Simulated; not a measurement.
# In2CdSe4, r2SCAN +U: a self-consistent calculation at fixed positions

Program: an electronic-structure code (development build), plane waves with its own PAW datasets. The cell is a known structure type with other elements put in, at an estimated volume. It was generated, and needn't be a real material. It carries a charge of -2 e.

## Input

Lengths are in Å, energies in eV and positions fractional. Keys for the starting density, mixing and convergence are left out.

```yaml
crystal:
  lattice:
    - [0.0, 5.953625, 0.0]
    - [5.953625, 0.0, 0.0]
    - [2.976813, 2.976813, -5.378122]
  atoms:
    - { symbol: In, position: [0.5, 0.5, 0.0] }
    - { symbol: In, position: [0.75, 0.25, 0.5] }
    - { symbol: Cd, position: [0.0, 0.0, 0.0] }
    - { symbol: Se, position: [0.4, 0.41, 0.72] }
    - { symbol: Se, position: [0.59, 0.12, 0.28] }
    - { symbol: Se, position: [0.88, 0.87, 0.72] }
    - { symbol: Se, position: [0.13, 0.6, 0.28] }
kpoints:
  mp_grid: { grid: [4, 4, 4], shift: [0.0, 0.0, 0.5] }
magnetization:
  spin_polarized: false
scf:
  occupations: { method: cold, width: 0.2105 }
  lower_state_search: "off"
hamiltonian:
  pseudopotentials: { kind: paw }
  xc: r2scan
  hubbard:
    projectors: all-electron-ortho-atomic
    sites: [{ species: In, l: d, u_eff: 3.72 }]
total_charge: -2
basis:
  ecutwfc: 500
```

## Result

- Free energy: -41388.3063 eV per cell, -5912.6152 eV per atom (its zero depends on the PAW datasets)
- Energy extrapolated to zero smearing: -41388.3017 eV per cell
- Valence electrons: 112
- k-points at the start of the run: 12
- Spin: not polarised

Electrons near each atom are the smooth valence density's integral over a sphere (radii in Å: In 1.40, Cd 1.40, Se 1.40). The spheres may overlap, only waves up to 11 Å⁻¹ are summed, and the values aren't ionic charges.

| Atom | Electrons |
|---|---|
| In 1 | 11.86 |
| In 2 | 11.87 |
| Cd 3 | 18.92 |
| Se 4 | 15.31 |
| Se 5 | 15.31 |
| Se 6 | 15.31 |
| Se 7 | 15.31 |

Eigenvalues of the Hubbard occupation matrices (for one spin):

- In 1 4d: 1.00 1.00 1.00 1.00 1.00
- In 2 4d: 1.00 1.00 1.00 1.00 1.00

Long-wave Fourier components of the smooth valence density, as the integral over the cell of the density times exp(-iG·r), in electrons:

| h k l | d, Å | Re | Im |
|---|---|---|---|
| 0 0 1 | 5.378 | 6.81 | 0.00 |
| 0 1 0 | 5.209 | 3.42 | -9.09 |
| 0 1 1 | 5.209 | 3.42 | 9.09 |
| 1 0 0 | 5.209 | 3.42 | 9.09 |
| 1 0 1 | 5.209 | 3.42 | -9.09 |
| 1 -1 0 | 4.210 | 16.5 | 0.00 |
| 1 1 1 | 4.210 | 16.5 | 0.00 |
| 1 -1 1 | 3.315 | 30.6 | 45.3 |
| 1 -1 -1 | 3.315 | 30.6 | -45.3 |
| 1 1 0 | 3.315 | 30.6 | 45.3 |
| 1 1 2 | 3.315 | 30.6 | -45.3 |
| 0 1 2 | 3.071 | 9.67 | -8.26 |
| 0 1 -1 | 3.071 | 9.67 | 8.26 |
| 1 0 2 | 3.071 | 9.67 | 8.26 |

This state isn't known to be the ground state.
